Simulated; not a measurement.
# Nb4Ir4Ge4, PBE: a self-consistent calculation at fixed positions

Program: an electronic-structure code (development build), plane waves with its own PAW datasets. The cell matches entry 7222612 of the Crystallography Open Database, at 1.002 times its volume per atom.

## Input

Lengths are in Å, energies in eV and positions fractional. Keys for the starting density, mixing and convergence are left out.

```yaml
crystal:
  lattice:
    - [6.45965, 0.0, 0.0]
    - [0.0, 3.895025, 0.0]
    - [0.0, 0.0, 7.416669]
  atoms:
    - { symbol: Nb, position: [0.9746, 0.25, 0.6787] }
    - { symbol: Nb, position: [0.5254, 0.75, 0.1787] }
    - { symbol: Nb, position: [0.4746, 0.25, 0.8213] }
    - { symbol: Nb, position: [0.0254, 0.75, 0.3213] }
    - { symbol: Ir, position: [0.355, 0.25, 0.4382] }
    - { symbol: Ir, position: [0.145, 0.75, 0.9382] }
    - { symbol: Ir, position: [0.855, 0.25, 0.0618] }
    - { symbol: Ir, position: [0.645, 0.75, 0.5618] }
    - { symbol: Ge, position: [0.7389, 0.25, 0.3753] }
    - { symbol: Ge, position: [0.7611, 0.75, 0.8753] }
    - { symbol: Ge, position: [0.2389, 0.25, 0.1247] }
    - { symbol: Ge, position: [0.2611, 0.75, 0.6247] }
kpoints:
  mp_grid: { grid: [3, 5, 3], shift: [0.0, 0.5, 0.0] }
magnetization:
  spin_polarized: false
scf:
  occupations: { method: fermi_dirac }
  lower_state_search: "off"
hamiltonian:
  pseudopotentials: { kind: paw }
  xc: pbe
basis:
  ecutwfc: 420
```

## Result

- Free energy: -83136.5775 eV per cell, -6928.0481 eV per atom (its zero depends on the PAW datasets)
- Energy extrapolated to zero smearing: -83136.4869 eV per cell
- Valence electrons: 176
- k-points at the start of the run: 12
- Spin: not polarised

Electrons near each atom are the smooth valence density's integral over a sphere (radii in Å: Nb 1.40, Ir 1.40, Ge 1.40). The spheres may overlap, only waves up to 11 Å⁻¹ are summed, and the values aren't ionic charges.

| Atom | Electrons |
|---|---|
| Nb 1 | 11.28 |
| Nb 2 | 11.28 |
| Nb 3 | 11.28 |
| Nb 4 | 11.28 |
| Ir 5 | 16.27 |
| Ir 6 | 16.27 |
| Ir 7 | 16.27 |
| Ir 8 | 16.27 |
| Ge 9 | 13.73 |
| Ge 10 | 13.73 |
| Ge 11 | 13.73 |
| Ge 12 | 13.73 |

Long-wave Fourier components of the smooth valence density, as its integral over the cell times exp(-iG·r), in electrons:

| h k l | d, Å | Re | Im |
|---|---|---|---|
| 1 0 1 | 4.871 | 16.5 | 0.00 |
| 1 0 -1 | 4.871 | 16.5 | 0.00 |
| 0 0 2 | 3.708 | 13.4 | 0.00 |
| 0 1 1 | 3.448 | -18.4 | 0.00 |
| 0 1 -1 | 3.448 | 18.4 | 0.00 |
| 2 0 0 | 3.230 | -22.9 | 0.00 |
| 1 0 2 | 3.216 | -12.9 | 0.00 |
| 1 0 -2 | 3.216 | 12.9 | 0.00 |
| 1 1 1 | 3.042 | 0.10 | 0.00 |
| 1 1 -1 | 3.042 | 0.10 | 0.00 |
| 1 -1 1 | 3.042 | -0.10 | 0.00 |
| 1 -1 -1 | 3.042 | -0.10 | 0.00 |
| 2 0 1 | 2.961 | 3.19 | 0.00 |
| 2 0 -1 | 2.961 | -3.19 | 0.00 |

This state isn't known to be the ground state.
